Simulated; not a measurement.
# COSiH4, revPBE: a self-consistent calculation at fixed positions

Program: an electronic-structure code (development build), plane waves with its own PAW datasets. The system is an isolated atom, molecule or cluster in a periodic box.

## Input

Lengths are in Å, energies in eV and positions fractional. Keys for the starting density, mixing and convergence are left out.

```yaml
crystal:
  lattice:
    - [12.458921, 0.0, 0.0]
    - [0.0, 10.718908, 0.0]
    - [0.0, 0.0, 10.841529]
  atoms:
    - { symbol: C, position: [0.639459108, 0.420177957, 0.512143348], spin: 2.0 }
    - { symbol: O, position: [0.553447308, 0.400068747, 0.596985944] }
    - { symbol: Si, position: [0.435606713, 0.470456116, 0.531122037] }
    - { symbol: H, position: [0.653764769, 0.52391448, 0.505446254] }
    - { symbol: H, position: [0.444781606, 0.599931253, 0.553908841] }
    - { symbol: H, position: [0.346235231, 0.423566024, 0.596591149] }
    - { symbol: H, position: [0.42889616, 0.442617276, 0.403014056] }
kpoints:
  mp_grid: { grid: [1, 1, 1], shift: [0.0, 0.0, 0.0] }
magnetization:
  spin_polarized: true
scf:
  occupations: { method: fermi_dirac, width: 0.024 }
hamiltonian:
  pseudopotentials: { kind: paw }
  xc: revpbe
basis:
  ecutwfc: 420
```

## Result

- Free energy: -1518.6966 eV per cell, -216.9567 eV per atom (its zero depends on the PAW datasets)
- Energy extrapolated to zero smearing: -1518.6966 eV per cell
- Valence electrons: 18
- k-points at the start of the run: 1
- Spin: collinear
- Total spin moment of the cell: about 0.0 μB

Electrons near each atom are the smooth valence density's integral over a sphere (radii in Å: C 1.06, O 0.95, Si 1.40, H 0.66). The spheres may overlap, only waves up to 11 Å⁻¹ are summed, and the values aren't ionic charges. The spin moments are the program's own, from other spheres that don't overlap.

| Atom | Electrons | Spin moment, μB |
|---|---|---|
| C 1 | 3.90 | 0.01 |
| O 2 | 5.79 | -0.04 |
| Si 3 | 4.42 | 0.00 |
| H 4 | 0.85 | -0.01 |
| H 5 | 0.78 | 0.00 |
| H 6 | 0.77 | 0.00 |
| H 7 | 0.77 | 0.00 |

Long-wave Fourier components of the smooth valence density, as its integral over the cell times exp(-iG·r), in electrons:

| h k l | d, Å | Re | Im |
|---|---|---|---|
| 1 0 0 | 12.459 | -14.3 | 2.85 |
| 0 0 1 | 10.841 | -15.6 | 4.71 |
| 0 1 0 | 10.719 | -15.0 | -6.16 |
| 1 0 1 | 8.179 | 11.5 | -6.74 |
| 1 0 -1 | 8.179 | 13.0 | 1.35 |
| 1 1 0 | 8.126 | 13.8 | 2.68 |
| 1 -1 0 | 8.126 | 9.96 | -7.09 |
| 0 1 1 | 7.622 | 15.1 | 1.40 |
| 0 1 -1 | 7.622 | 11.0 | 8.92 |
| 1 1 1 | 6.502 | -13.2 | 1.90 |
| 1 1 -1 | 6.502 | -10.8 | -5.73 |
| 1 -1 1 | 6.502 | -6.14 | 8.75 |
| 1 -1 -1 | 6.502 | -10.8 | 3.54 |
| 2 0 0 | 6.229 | 6.33 | -3.55 |

This state isn't known to be the ground state.
